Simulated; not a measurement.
# Sb4V2O10, a composed functional: a self-consistent calculation at fixed positions

Program: an electronic-structure code (development build), plane waves with its own PAW datasets. The cell matches entry 9004154 of the Crystallography Open Database, at 1.006 times its volume per atom.

## Input

Lengths are in Å, energies in eV and positions fractional. Keys for the starting density, mixing and convergence are left out.

```yaml
crystal:
  lattice:
    - [9.01245038, 2.40098211, 0.0]
    - [9.01245038, -2.40098211, 0.0]
    - [0.49468528, 0.0, -5.48873208]
  atoms:
    - { symbol: Sb, position: [0.88154, 0.44098, 0.8486] }
    - { symbol: Sb, position: [0.55902, 0.11846, 0.6514] }
    - { symbol: Sb, position: [0.11846, 0.55902, 0.1514] }
    - { symbol: Sb, position: [0.44098, 0.88154, 0.3486] }
    - { symbol: V, position: [0.37157, 0.62843, 0.75] }
    - { symbol: V, position: [0.62843, 0.37157, 0.25] }
    - { symbol: O, position: [0.0412, 0.9588, 0.75] }
    - { symbol: O, position: [0.9588, 0.0412, 0.25] }
    - { symbol: O, position: [0.5673, 0.5761, 0.978] }
    - { symbol: O, position: [0.4239, 0.4327, 0.522] }
    - { symbol: O, position: [0.4327, 0.4239, 0.022] }
    - { symbol: O, position: [0.5761, 0.5673, 0.478] }
    - { symbol: O, position: [0.6204, 0.792, 0.6488] }
    - { symbol: O, position: [0.208, 0.3796, 0.8512] }
    - { symbol: O, position: [0.3796, 0.208, 0.3512] }
    - { symbol: O, position: [0.792, 0.6204, 0.1488] }
kpoints:
  mp_grid: { grid: [4, 4, 4], shift: [0.0, 0.0, 0.0] }
magnetization:
  spin_polarized: false
scf:
  occupations: { method: fermi_dirac, width: 0.0193 }
  lower_state_search: "off"
hamiltonian:
  pseudopotentials: { kind: paw }
  xc: { exchange: { pbe: 0.16, rpbe: 0.84 }, correlation: pbesol }
total_charge: 2
basis:
  ecutwfc: 420
```

## Result

- Free energy: -37567.4335 eV per cell, -2347.9646 eV per atom (its zero depends on the PAW datasets)
- Energy extrapolated to zero smearing: -37567.4325 eV per cell
- Valence electrons: 144
- k-points at the start of the run: 24
- Spin: not polarised

Electrons near each atom are the smooth valence density's integral over a sphere (radii in Å: Sb 1.40, V 1.40, O 0.95). The spheres may overlap, only waves up to 11 Å⁻¹ are summed, and the values aren't ionic charges.

| Atom | Electrons |
|---|---|
| Sb 1 | 13.23 |
| Sb 2 | 13.23 |
| Sb 3 | 13.23 |
| Sb 4 | 13.23 |
| V 5 | 13.62 |
| V 6 | 13.62 |
| O 7 | 5.66 |
| O 8 | 5.66 |
| O 9 | 5.72 |
| O 10 | 5.72 |
| O 11 | 5.72 |
| O 12 | 5.72 |
| O 13 | 5.72 |
| O 14 | 5.72 |
| O 15 | 5.72 |
| O 16 | 5.72 |

Long-wave Fourier components of the smooth valence density, as its integral over the cell times exp(-iG·r), in electrons:

| h k l | d, Å | Re | Im |
|---|---|---|---|
| 1 1 0 | 8.976 | 5.96 | 0.00 |
| 0 1 0 | 4.639 | -32.3 | 0.00 |
| 1 0 0 | 4.639 | -32.3 | 0.00 |
| 2 2 0 | 4.488 | 7.89 | 0.00 |
| 1 2 0 | 3.745 | 12.2 | 0.00 |
| 2 1 0 | 3.745 | 12.2 | 0.00 |
| 0 1 1 | 3.584 | -25.7 | 0.00 |
| 1 0 1 | 3.584 | 25.7 | 0.00 |
| 0 1 -1 | 3.503 | -23.2 | 0.00 |
| 1 0 -1 | 3.503 | 23.2 | 0.00 |
| 1 2 1 | 3.178 | -36.0 | 0.00 |
| 2 1 1 | 3.178 | 36.0 | 0.00 |
| 1 2 -1 | 3.016 | 38.8 | 0.00 |
| 2 1 -1 | 3.016 | -38.8 | 0.00 |

This state isn't known to be the ground state.
